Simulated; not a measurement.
# F12IrGeMnKO2, PBE: a self-consistent calculation at fixed positions

Program: an electronic-structure code (development build), plane waves with its own PAW datasets. The cell is a stack of two films. It was generated, and needn't be a real material.

## Input

Lengths are in Å, energies in eV and positions fractional. Keys for the starting density, mixing and convergence are left out.

```yaml
crystal:
  lattice:
    - [5.398797, 0.047442, -0.065098]
    - [2.656718, -4.746867, -0.039573]
    - [-0.112955, 0.013547, 9.495035]
  atoms:
    - { symbol: F, position: [0.40348, 0.662843, 0.304822] }
    - { symbol: F, position: [0.862781, 0.727309, 0.397084] }
    - { symbol: F, position: [0.044106, 0.556504, 0.119395] }
    - { symbol: F, position: [0.022118, 0.182012, 0.320596] }
    - { symbol: F, position: [0.572739, 0.113357, 0.228941] }
    - { symbol: F, position: [0.03285, 0.011651, 0.049256] }
    - { symbol: Ir, position: [0.512493, 0.784636, 0.08764] }
    - { symbol: Ge, position: [0.203564, 0.440515, 0.318311] }
    - { symbol: Mn, position: [0.835745, 0.777605, 0.642642] }
    - { symbol: K, position: [0.486758, 0.438579, 0.891524] }
    - { symbol: O, position: [0.154563, 0.110046, 0.763127] }
    - { symbol: O, position: [0.490119, 0.432776, 0.526392] }
    - { symbol: F, position: [0.10357, 0.637063, 0.745563] }
    - { symbol: F, position: [0.538373, 0.917095, 0.5354] }
    - { symbol: F, position: [0.671866, 0.060653, 0.748532] }
    - { symbol: F, position: [0.963459, 0.493733, 0.535567] }
    - { symbol: F, position: [0.976672, 0.902745, 0.542617] }
    - { symbol: F, position: [0.677076, 0.636366, 0.746795] }
kpoints:
  mp_grid: { grid: [4, 4, 2], shift: [0.5, 0.0, 0.5] }
magnetization:
  spin_polarized: false
scf:
  occupations: { method: fermi_dirac }
  lower_state_search: "off"
hamiltonian:
  pseudopotentials: { kind: paw }
  xc: pbe
basis:
  ecutwfc: 420
```

## Result

- Free energy: -32475.5805 eV per cell, -1804.1989 eV per atom (its zero depends on the PAW datasets)
- Energy extrapolated to zero smearing: -32475.2697 eV per cell
- Valence electrons: 151
- k-points at the start of the run: 16
- Spin: not polarised

Electrons near each atom are the smooth valence density's integral over a sphere (radii in Å: F 0.96, Ir 1.40, Ge 1.40, Mn 1.40, K 1.40, O 0.95). The spheres may overlap, only waves up to 11 Å⁻¹ are summed, and the values aren't ionic charges.

| Atom | Electrons |
|---|---|
| F 1 | 6.58 |
| F 2 | 6.69 |
| F 3 | 6.61 |
| F 4 | 6.57 |
| F 5 | 6.56 |
| F 6 | 6.52 |
| Ir 7 | 15.15 |
| Ge 8 | 12.93 |
| Mn 9 | 19.85 |
| K 10 | 8.01 |
| O 11 | 5.12 |
| O 12 | 5.15 |
| F 13 | 6.84 |
| F 14 | 6.67 |
| F 15 | 6.75 |
| F 16 | 6.73 |
| F 17 | 6.78 |
| F 18 | 6.74 |

Long-wave Fourier components of the smooth valence density, as its integral over the cell times exp(-iG·r), in electrons:

| h k l | d, Å | Re | Im |
|---|---|---|---|
| 0 0 1 | 9.493 | -18.3 | -2.18 |
| 0 1 0 | 4.770 | -6.95 | 30.0 |
| 0 0 2 | 4.747 | -12.9 | -15.5 |
| 1 0 0 | 4.734 | 4.81 | 6.82 |
| 1 1 0 | 4.662 | -20.1 | 14.6 |
| 1 0 -1 | 4.269 | 4.65 | -13.2 |
| 0 1 -1 | 4.268 | 13.6 | -11.5 |
| 0 1 1 | 4.257 | -4.51 | 1.09 |
| 1 1 -1 | 4.222 | 22.5 | -17.7 |
| 1 0 1 | 4.204 | -36.4 | -6.03 |
| 1 1 1 | 4.148 | 8.97 | -17.1 |
| 1 0 -2 | 3.385 | -16.1 | 7.37 |
| 0 1 -2 | 3.370 | -19.5 | 24.3 |
| 1 1 -2 | 3.364 | 8.29 | -24.1 |

This state isn't known to be the ground state.
